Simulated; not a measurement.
# ZnSbLi2, LDA: a self-consistent calculation at fixed positions

Program: an electronic-structure code (development build), plane waves with its own PAW datasets. The cell is a known structure type with other elements put in, at an estimated volume, with no exact symmetry. It was generated, and needn't be a real material.

## Input

Lengths are in Å, energies in eV and positions fractional. Keys for the starting density, mixing and convergence are left out.

```yaml
crystal:
  lattice:
    - [-0.05801286, 3.23648281, 3.24252038]
    - [3.08628215, -0.07620517, 3.26071269]
    - [3.07846313, 3.2468561, -0.06838615]
  atoms:
    - { symbol: Zn, position: [0.839045, 0.734612, 0.720263] }
    - { symbol: Sb, position: [0.502291, 0.469719, 0.587041] }
    - { symbol: Li, position: [0.037322, 0.023816, 0.978055] }
    - { symbol: Li, position: [0.287523, 0.24369, 0.271775] }
kpoints:
  mp_grid: { grid: [5, 5, 5], shift: [0.5, 0.0, 0.0] }
magnetization:
  spin_polarized: false
scf:
  occupations: { method: fermi_dirac, width: 0.0189 }
  lower_state_search: "off"
hamiltonian:
  pseudopotentials: { kind: paw }
  xc: lda
basis:
  ecutwfc: 420
```

## Result

- Free energy: -9986.0718 eV per cell, -2496.5180 eV per atom (its zero depends on the PAW datasets)
- Energy extrapolated to zero smearing: -9986.0694 eV per cell
- Valence electrons: 33
- k-points at the start of the run: 63
- Spin: not polarised

Electrons near each atom are the smooth valence density's integral over a sphere (radii in Å: Zn 1.40, Sb 1.40, Li 1.40). The spheres may overlap, only waves up to 11 Å⁻¹ are summed, and the values aren't ionic charges.

| Atom | Electrons |
|---|---|
| Zn 1 | 11.34 |
| Sb 2 | 13.29 |
| Li 3 | 2.72 |
| Li 4 | 2.84 |

Long-wave Fourier components of the smooth valence density, as its integral over the cell times exp(-iG·r), in electrons:

| h k l | d, Å | Re | Im |
|---|---|---|---|
| 0 1 0 | 3.758 | -9.09 | 4.98 |
| 0 0 1 | 3.746 | -8.92 | 12.9 |
| 1 0 0 | 3.735 | -3.95 | 5.60 |
| 1 1 1 | 3.644 | -9.47 | -3.76 |
| 1 1 0 | 3.285 | 1.38 | 5.31 |
| 1 0 1 | 3.278 | -0.03 | -1.34 |
| 0 1 1 | 3.111 | 0.35 | -5.44 |
| 0 1 -1 | 2.352 | 15.5 | 3.88 |
| 2 1 1 | 2.290 | 13.8 | -9.39 |
| 1 -1 0 | 2.280 | 15.3 | -6.24 |
| 1 0 -1 | 2.277 | 14.0 | -2.12 |
| 1 2 1 | 2.241 | 16.3 | -3.48 |
| 1 1 2 | 2.233 | 13.8 | -6.69 |
| 1 -1 1 | 1.991 | -0.48 | 8.31 |

This state isn't known to be the ground state.
